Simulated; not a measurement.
# Pd2F4, r2SCAN +U with spin-orbit coupling: a self-consistent calculation at fixed positions

Program: an electronic-structure code (development build), plane waves with its own PAW datasets. The cell is a known structure type with other elements put in, at an estimated volume. It was generated, and needn't be a real material.

## Input

Lengths are in Å, energies in eV and positions fractional. Keys for the starting density, mixing and convergence are left out.

```yaml
crystal:
  lattice:
    - [5.13254195, 0.0, 0.0]
    - [0.0, 5.13254195, 0.0]
    - [0.0, 0.0, 3.37388506]
  atoms:
    - { symbol: Pd, position: [0.0, 0.0, 0.0] }
    - { symbol: Pd, position: [0.5, 0.5, 0.5] }
    - { symbol: F, position: [0.304, 0.304, 0.0] }
    - { symbol: F, position: [0.696, 0.696, 0.0] }
    - { symbol: F, position: [0.804, 0.196, 0.5] }
    - { symbol: F, position: [0.196, 0.804, 0.5] }
kpoints:
  mp_grid: { grid: [4, 4, 5], shift: [0.0, 0.0, 0.0] }
magnetization:
  noncollinear: true
  spin_orbit: true
scf:
  occupations: { method: fermi_dirac }
hamiltonian:
  pseudopotentials: { kind: paw_fr }
  xc: r2scan
  hubbard:
    projectors: all-electron-ortho-atomic
    sites: [{ species: Pd, l: d, u_eff: 2.31 }]
    double_counting: amf
basis:
  ecutwfc: 500
```

## Result

- Free energy: -17192.2028 eV per cell, -2865.3671 eV per atom (its zero depends on the PAW datasets)
- Energy extrapolated to zero smearing: -17192.1654 eV per cell
- Valence electrons: 64
- k-points at the start of the run: 18
- Spin: spinor wavefunctions, with every site's spin moment under 0.01 μB

Electrons near each atom are the smooth valence density's integral over a sphere (radii in Å: Pd 1.40, F 0.96). The spheres may overlap, only waves up to 11 Å⁻¹ are summed, and the values aren't ionic charges.

| Atom | Electrons |
|---|---|
| Pd 1 | 16.82 |
| Pd 2 | 16.82 |
| F 3 | 6.68 |
| F 4 | 6.68 |
| F 5 | 6.68 |
| F 6 | 6.68 |

Eigenvalues of the Hubbard occupation matrices (spin and orbital together):

- Pd 1 4d: 0.35 0.35 0.90 0.90 0.99 0.99 0.99 0.99 0.99 0.99
- Pd 2 4d: 0.35 0.35 0.90 0.90 0.99 0.99 0.99 0.99 0.99 0.99

Long-wave Fourier components of the smooth valence density, as its integral over the cell times exp(-iG·r), in electrons:

| h k l | d, Å | Re | Im |
|---|---|---|---|
| 1 1 0 | 3.629 | 28.5 | 0.00 |
| 1 -1 0 | 3.629 | 28.5 | 0.00 |
| 0 1 1 | 2.819 | 14.9 | 0.00 |
| 0 1 -1 | 2.819 | 14.9 | 0.00 |
| 1 0 1 | 2.819 | 14.9 | 0.00 |
| 1 0 -1 | 2.819 | 14.9 | 0.00 |
| 0 2 0 | 2.566 | 4.75 | 0.00 |
| 2 0 0 | 2.566 | 4.75 | 0.00 |
| 1 1 1 | 2.471 | -17.2 | 0.00 |
| 1 1 -1 | 2.471 | -17.2 | 0.00 |
| 1 -1 1 | 2.471 | 17.2 | 0.00 |
| 1 -1 -1 | 2.471 | 17.2 | 0.00 |
| 1 2 0 | 2.295 | 10.8 | 0.00 |
| 1 -2 0 | 2.295 | -10.8 | 0.00 |

A later search on this cell and these settings reached a state 346 meV per atom lower, so the state above isn't the ground state.
